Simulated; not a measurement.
# Si6V4, PBE: a self-consistent calculation at fixed positions

Program: an electronic-structure code (development build), plane waves with its own PAW datasets. The cell is a known structure type with other elements put in, then strained and with its atoms displaced. It was generated, and needn't be a real material.

## Input

Lengths are in Å, energies in eV and positions fractional. Keys for the starting density, mixing and convergence are left out.

```yaml
crystal:
  lattice:
    - [3.704782, 0.038704, 0.079594]
    - [1.735839, -10.777107, 0.18281]
    - [-0.077618, 0.046311, -3.580054]
  atoms:
    - { symbol: Si, position: [0.051332, 0.941711, 0.77446] }
    - { symbol: Si, position: [0.929277, 0.047451, 0.286324] }
    - { symbol: V, position: [0.405927, 0.146982, 0.712747] }
    - { symbol: V, position: [0.573436, 0.839519, 0.245103] }
    - { symbol: Si, position: [0.09977, 0.774034, 0.779621] }
    - { symbol: Si, position: [0.921569, 0.2142, 0.314356] }
    - { symbol: V, position: [0.716312, 0.597354, 0.762055] }
    - { symbol: V, position: [0.281239, 0.413528, 0.23408] }
    - { symbol: Si, position: [0.847851, 0.343033, 0.736859] }
    - { symbol: Si, position: [0.172442, 0.666454, 0.301557] }
kpoints:
  mp_grid: { grid: [5, 2, 5], shift: [0.0, 0.0, 0.5] }
magnetization:
  spin_polarized: false
scf:
  occupations: { method: fermi_dirac }
  lower_state_search: "off"
hamiltonian:
  pseudopotentials: { kind: paw }
  xc: pbe
basis:
  ecutwfc: 420
```

## Result

- Free energy: -15456.1452 eV per cell, -1545.6145 eV per atom (its zero depends on the PAW datasets)
- Energy extrapolated to zero smearing: -15455.9634 eV per cell
- Valence electrons: 76
- k-points at the start of the run: 26
- Spin: not polarised

Electrons near each atom are the smooth valence density's integral over a sphere (radii in Å: Si 1.40, V 1.40). The spheres may overlap, only waves up to 11 Å⁻¹ are summed, and the values aren't ionic charges.

| Atom | Electrons |
|---|---|
| Si 1 | 4.52 |
| Si 2 | 4.54 |
| V 3 | 12.26 |
| V 4 | 12.23 |
| Si 5 | 4.72 |
| Si 6 | 4.57 |
| V 7 | 12.04 |
| V 8 | 11.95 |
| Si 9 | 3.82 |
| Si 10 | 4.04 |

Long-wave Fourier components of the smooth valence density, as its integral over the cell times exp(-iG·r), in electrons:

| h k l | d, Å | Re | Im |
|---|---|---|---|
| 0 1 0 | 10.792 | -2.33 | 1.72 |
| 0 2 0 | 5.396 | -2.12 | -1.25 |
| 1 0 0 | 3.662 | -12.1 | -1.25 |
| 1 1 0 | 3.635 | -16.5 | -1.57 |
| 0 3 0 | 3.597 | -11.9 | -3.00 |
| 0 0 1 | 3.577 | -1.49 | 0.00 |
| 0 1 -1 | 3.423 | -5.92 | 2.14 |
| 0 1 1 | 3.368 | 1.15 | 3.27 |
| 1 -1 0 | 3.321 | 9.54 | 0.77 |
| 1 2 0 | 3.262 | 9.87 | -0.61 |
| 0 2 -1 | 3.019 | -25.0 | 2.96 |
| 0 2 1 | 2.945 | 27.5 | 3.31 |
| 1 -2 0 | 2.841 | -3.11 | -1.14 |
| 1 3 0 | 2.780 | -3.66 | 3.69 |

This state isn't known to be the ground state.
